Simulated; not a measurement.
# MnNbF6, r2SCAN +U: a self-consistent calculation at fixed positions

Program: an electronic-structure code (development build), plane waves with its own PAW datasets. The cell is strained, with displaced atoms. It was generated, and needn't be a real material.

## Input

Lengths are in Å, energies in eV and positions fractional. Keys for the starting density, mixing and convergence are left out.

```yaml
crystal:
  lattice:
    - [5.335041, 0.029167, 0.081129]
    - [-2.642261, 4.660342, 0.016125]
    - [0.055471, -3.058269, 4.907273]
  atoms:
    - { symbol: Mn, position: [0.487849, 0.007408, 0.500548], spin: 4.5 }
    - { symbol: Nb, position: [0.997723, 0.984139, 0.994565], spin: -1.0 }
    - { symbol: F, position: [0.358189, 0.484802, 0.238803] }
    - { symbol: F, position: [0.773164, 0.111457, 0.240108] }
    - { symbol: F, position: [0.130556, 0.880885, 0.226844] }
    - { symbol: F, position: [0.627348, 0.51226, 0.753912] }
    - { symbol: F, position: [0.21598, 0.890331, 0.761066] }
    - { symbol: F, position: [0.866179, 0.099097, 0.757615] }
kpoints:
  mp_grid: { grid: [4, 5, 4], shift: [0.5, 0.0, 0.0] }
magnetization:
  spin_polarized: true
scf:
  occupations: { method: fermi_dirac }
hamiltonian:
  pseudopotentials: { kind: paw }
  xc: r2scan
  hubbard:
    projectors: all-electron-ortho-atomic
    sites:
      - { species: Mn, l: d, u: 3.65, j: 0.59 }
      - { species: Nb, l: d, u: 4.15, j: 0.76 }
basis:
  ecutwfc: 500
```

## Result

- Free energy: -13330.5123 eV per cell, -1666.3140 eV per atom (its zero depends on the PAW datasets)
- Energy extrapolated to zero smearing: -13330.5123 eV per cell
- Valence electrons: 70
- k-points at the start of the run: 40
- Spin: collinear
- Total spin moment of the cell: about 4.0 μB

Electrons near each atom are the smooth valence density's integral over a sphere (radii in Å: Mn 1.40, Nb 1.40, F 0.96). The spheres may overlap, only waves up to 11 Å⁻¹ are summed, and the values aren't ionic charges. The spin moments are the program's own, from other spheres that don't overlap.

| Atom | Electrons | Spin moment, μB |
|---|---|---|
| Mn 1 | 13.82 | 4.29 |
| Nb 2 | 11.91 | -0.41 |
| F 3 | 6.74 | 0.00 |
| F 4 | 6.79 | 0.02 |
| F 5 | 6.81 | -0.01 |
| F 6 | 6.77 | 0.00 |
| F 7 | 6.85 | 0.02 |
| F 8 | 6.78 | -0.01 |

Long-wave Fourier components of the smooth valence density, as the integral over the cell of the density times exp(-iG·r), in electrons:

| h k l | d, Å | Re | Im |
|---|---|---|---|
| 0 0 1 | 4.942 | -0.31 | 0.40 |
| 1 0 0 | 4.488 | -0.76 | -0.97 |
| 0 1 -1 | 4.428 | -1.07 | 0.95 |
| 1 -1 0 | 4.386 | 0.58 | -2.10 |
| 0 1 0 | 3.997 | 26.5 | 0.68 |
| 1 -1 1 | 3.941 | 26.6 | 1.92 |
| 1 0 -1 | 3.876 | 26.5 | 0.10 |
| 1 0 1 | 2.954 | 11.6 | 0.37 |
| 0 1 -2 | 2.871 | 10.3 | -0.26 |
| 1 -1 -1 | 2.870 | 10.2 | -1.12 |
| 1 1 -1 | 2.703 | 3.93 | 0.40 |
| 1 -2 1 | 2.678 | 2.56 | 1.11 |
| 2 -1 0 | 2.667 | -1.30 | 1.10 |
| 0 1 1 | 2.531 | -4.09 | 1.99 |

This state isn't known to be the ground state.
